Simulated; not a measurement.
# P2Sr2Ag2, a composed functional: a self-consistent calculation at fixed positions

Program: an electronic-structure code (development build), plane waves with its own PAW datasets. The cell is strained, with displaced atoms. It was generated, and needn't be a real material.

## Input

Lengths are in Å, energies in eV and positions fractional. Keys for the starting density, mixing and convergence are left out.

```yaml
crystal:
  lattice:
    - [4.527068, -0.006087, -0.004408]
    - [-2.268805, 3.927026, -0.002942]
    - [-0.008228, -0.011092, 8.415607]
  atoms:
    - { symbol: P, position: [0.333514, 0.581434, 0.218231] }
    - { symbol: P, position: [0.677328, 0.283264, 0.744894] }
    - { symbol: Sr, position: [0.9887, 0.969002, 0.02835] }
    - { symbol: Sr, position: [0.02424, 0.026536, 0.513843] }
    - { symbol: Ag, position: [0.371265, 0.726616, 0.741021] }
    - { symbol: Ag, position: [0.659354, 0.332966, 0.246159] }
kpoints:
  mp_grid: { grid: [5, 5, 2], shift: [0.0, 0.0, 0.0] }
magnetization:
  spin_polarized: false
scf:
  occupations: { method: fermi_dirac, width: 0.0209 }
  lower_state_search: "off"
hamiltonian:
  pseudopotentials: { kind: paw }
  xc:
    exchange: { pbe: { weight: 1.0, kappa: 0.792, mu: 0.1417 } }
    correlation: pbesol
basis:
  ecutwfc: 420
```

## Result

- Free energy: -23572.6242 eV per cell, -3928.7707 eV per atom (its zero depends on the PAW datasets)
- Energy extrapolated to zero smearing: -23572.6242 eV per cell
- Valence electrons: 68
- k-points at the start of the run: 26
- Spin: not polarised

Electrons near each atom are the smooth valence density's integral over a sphere (radii in Å: P 1.39, Sr 1.40, Ag 1.40). The spheres may overlap, only waves up to 11 Å⁻¹ are summed, and the values aren't ionic charges.

| Atom | Electrons |
|---|---|
| P 1 | 4.58 |
| P 2 | 4.60 |
| Sr 3 | 8.06 |
| Sr 4 | 8.02 |
| Ag 5 | 18.25 |
| Ag 6 | 18.21 |

Long-wave Fourier components of the smooth valence density, as the integral over the cell of the density times exp(-iG·r), in electrons:

| h k l | d, Å | Re | Im |
|---|---|---|---|
| 0 0 1 | 8.416 | 0.08 | -0.71 |
| 0 0 2 | 4.208 | -24.0 | -7.25 |
| 1 -1 0 | 3.926 | -6.11 | -0.98 |
| 0 1 0 | 3.924 | -0.77 | 0.54 |
| 1 0 0 | 3.917 | -8.93 | 1.36 |
| 0 1 -1 | 3.560 | 21.6 | -4.87 |
| 1 -1 -1 | 3.558 | 20.0 | 3.53 |
| 1 -1 1 | 3.557 | -19.3 | -5.76 |
| 1 0 -1 | 3.555 | -17.6 | 4.05 |
| 0 1 1 | 3.553 | -22.7 | 7.30 |
| 1 0 1 | 3.547 | 17.9 | -0.92 |
| 0 1 -2 | 2.873 | 16.5 | 0.69 |
| 1 0 -2 | 2.871 | 25.7 | -1.38 |
| 1 -1 -2 | 2.871 | 21.7 | 1.39 |

This state isn't known to be the ground state.
